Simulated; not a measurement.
# Ba2CuBrO2, HSE06: a self-consistent calculation at fixed positions

Program: an electronic-structure code (development build), plane waves with its own PAW datasets. The cell is strained, with displaced atoms. It was generated, and needn't be a real material.

## Input

Lengths are in Å, energies in eV and positions fractional. Keys for the starting density, mixing and convergence are left out.

```yaml
crystal:
  lattice:
    - [4.362479, -0.002934, 0.017457]
    - [-2.183781, 3.802862, -0.03364]
    - [-2.142102, 1.202712, 9.975802]
  atoms:
    - { symbol: Ba, position: [0.740449, 0.251861, 0.242948] }
    - { symbol: Ba, position: [0.268208, 0.735818, 0.757206] }
    - { symbol: Cu, position: [0.522608, 0.537051, 0.499745], spin: 1.0 }
    - { symbol: Br, position: [0.993061, 0.994051, 0.992967] }
    - { symbol: O, position: [0.445685, 0.588618, 0.323419] }
    - { symbol: O, position: [0.55508, 0.434919, 0.68786] }
kpoints:
  mp_grid: { grid: [3, 3, 1], shift: [0, 0, 0] }
magnetization:
  spin_polarized: true
scf:
  occupations: { method: fermi_dirac }
hamiltonian:
  pseudopotentials: { kind: paw }
  xc: hse06
basis:
  ecutwfc: 420
```

## Result

The hybrid ran on the mesh above. Its free energy and density were then corrected to a 5×5×2 mesh, by adding the change that a PBE run showed between the two meshes.

- Free energy: -22459.9359 eV per cell, -3743.3226 eV per atom (its zero depends on the PAW datasets)
- Valence electrons: 58
- k-points at the start of the run: 5
- Spin: collinear, with every site's spin moment under 0.01 μB

Electrons near each atom are the smooth valence density's integral over a sphere (radii in Å: Ba 1.40, Cu 1.40, Br 1.40, O 0.95). The spheres may overlap, only waves up to 11 Å⁻¹ are summed, and the values aren't ionic charges.

| Atom | Electrons |
|---|---|
| Ba 1 | 7.35 |
| Ba 2 | 7.37 |
| Cu 3 | 19.12 |
| Br 4 | 6.13 |
| O 5 | 5.70 |
| O 6 | 5.65 |

Long-wave Fourier components of the smooth valence density, as its integral over the cell times exp(-iG·r), in electrons:

| h k l | d, Å | Re | Im |
|---|---|---|---|
| 0 0 1 | 9.992 | -16.1 | 0.47 |
| 0 0 2 | 4.996 | 2.00 | 1.06 |
| 0 1 0 | 3.777 | -21.1 | 4.51 |
| 1 0 0 | 3.752 | -22.3 | 2.47 |
| 1 -1 -1 | 3.750 | -20.7 | -2.68 |
| 1 -1 0 | 3.682 | 17.3 | 2.55 |
| 0 1 1 | 3.673 | 17.9 | -4.53 |
| 1 0 -1 | 3.666 | 17.3 | -1.77 |
| 0 1 -1 | 3.408 | 26.4 | -3.24 |
| 1 0 1 | 3.377 | 27.8 | -2.09 |
| 1 -1 -2 | 3.361 | 28.0 | 0.68 |
| 0 0 3 | 3.331 | -3.56 | -0.64 |
| 1 -1 1 | 3.221 | -9.27 | -0.99 |
| 1 0 -2 | 3.198 | -8.03 | 2.28 |

This state isn't known to be the ground state.
